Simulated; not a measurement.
# N2CSb2Sr2, a composed functional: a self-consistent calculation at fixed positions

Program: an electronic-structure code (development build), plane waves with its own PAW datasets. The cell is a known structure type with other elements put in, then strained and with its atoms displaced. It was generated, and needn't be a real material.

## Input

Lengths are in Å, energies in eV and positions fractional. Keys for the starting density, mixing and convergence are left out.

```yaml
crystal:
  lattice:
    - [0.092139, 4.322072, 0.037288]
    - [4.859888, -2.056749, -0.078434]
    - [1.097516, -0.041568, -7.2654]
  atoms:
    - { symbol: "N", position: [0.110682, 0.243092, 0.551443] }
    - { symbol: "N", position: [0.892739, 0.758131, 0.433958] }
    - { symbol: C, position: [0.00603, 0.964126, 0.505378] }
    - { symbol: Sb, position: [0.334012, 0.726796, 0.848104] }
    - { symbol: Sb, position: [0.677123, 0.274221, 0.166166] }
    - { symbol: Sr, position: [0.34517, 0.652385, 0.269327] }
    - { symbol: Sr, position: [0.668598, 0.338779, 0.720353] }
kpoints:
  mp_grid: { grid: [5, 4, 3], shift: [0.5, 0.0, 0.5] }
magnetization:
  spin_polarized: false
scf:
  occupations: { method: methfessel_paxton, width: 0.0448 }
  lower_state_search: "off"
hamiltonian:
  pseudopotentials: { kind: paw }
  xc: { exchange: r2scan, correlation: pbesol }
basis:
  ecutwfc: 500
```

## Result

- Free energy: -21165.6487 eV per cell, -3023.6641 eV per atom (its zero depends on the PAW datasets)
- Energy extrapolated to zero smearing: -21165.6484 eV per cell
- Valence electrons: 64
- k-points at the start of the run: 31
- Spin: not polarised

Electrons near each atom are the smooth valence density's integral over a sphere (radii in Å: N 1.02, C 1.06, Sb 1.40, Sr 1.40). The spheres may overlap, only waves up to 11 Å⁻¹ are summed, and the values aren't ionic charges.

| Atom | Electrons |
|---|---|
| N 1 | 4.92 |
| N 2 | 5.37 |
| C 3 | 4.66 |
| Sb 4 | 13.12 |
| Sb 5 | 13.10 |
| Sr 6 | 8.19 |
| Sr 7 | 8.14 |

Long-wave Fourier components of the smooth valence density, as its integral over the cell times exp(-iG·r), in electrons:

| h k l | d, Å | Re | Im |
|---|---|---|---|
| 0 0 1 | 7.251 | -0.32 | -1.02 |
| 0 1 0 | 4.838 | -7.97 | 0.45 |
| 0 1 1 | 4.364 | -8.87 | 1.38 |
| 1 0 0 | 4.011 | -7.61 | 0.41 |
| 1 -1 0 | 3.880 | -14.0 | 0.22 |
| 0 1 -1 | 3.754 | 1.42 | 0.24 |
| 0 0 2 | 3.625 | -10.8 | 0.36 |
| 1 0 1 | 3.587 | -5.08 | -0.65 |
| 1 -1 -1 | 3.542 | -13.0 | 1.69 |
| 1 0 -1 | 3.437 | -19.5 | -0.55 |
| 1 -1 1 | 3.311 | -16.9 | 1.44 |
| 0 1 2 | 3.157 | -15.1 | 1.63 |
| 1 -1 -2 | 2.763 | 21.8 | -0.36 |
| 1 0 2 | 2.760 | 25.6 | -1.96 |

This state isn't known to be the ground state.
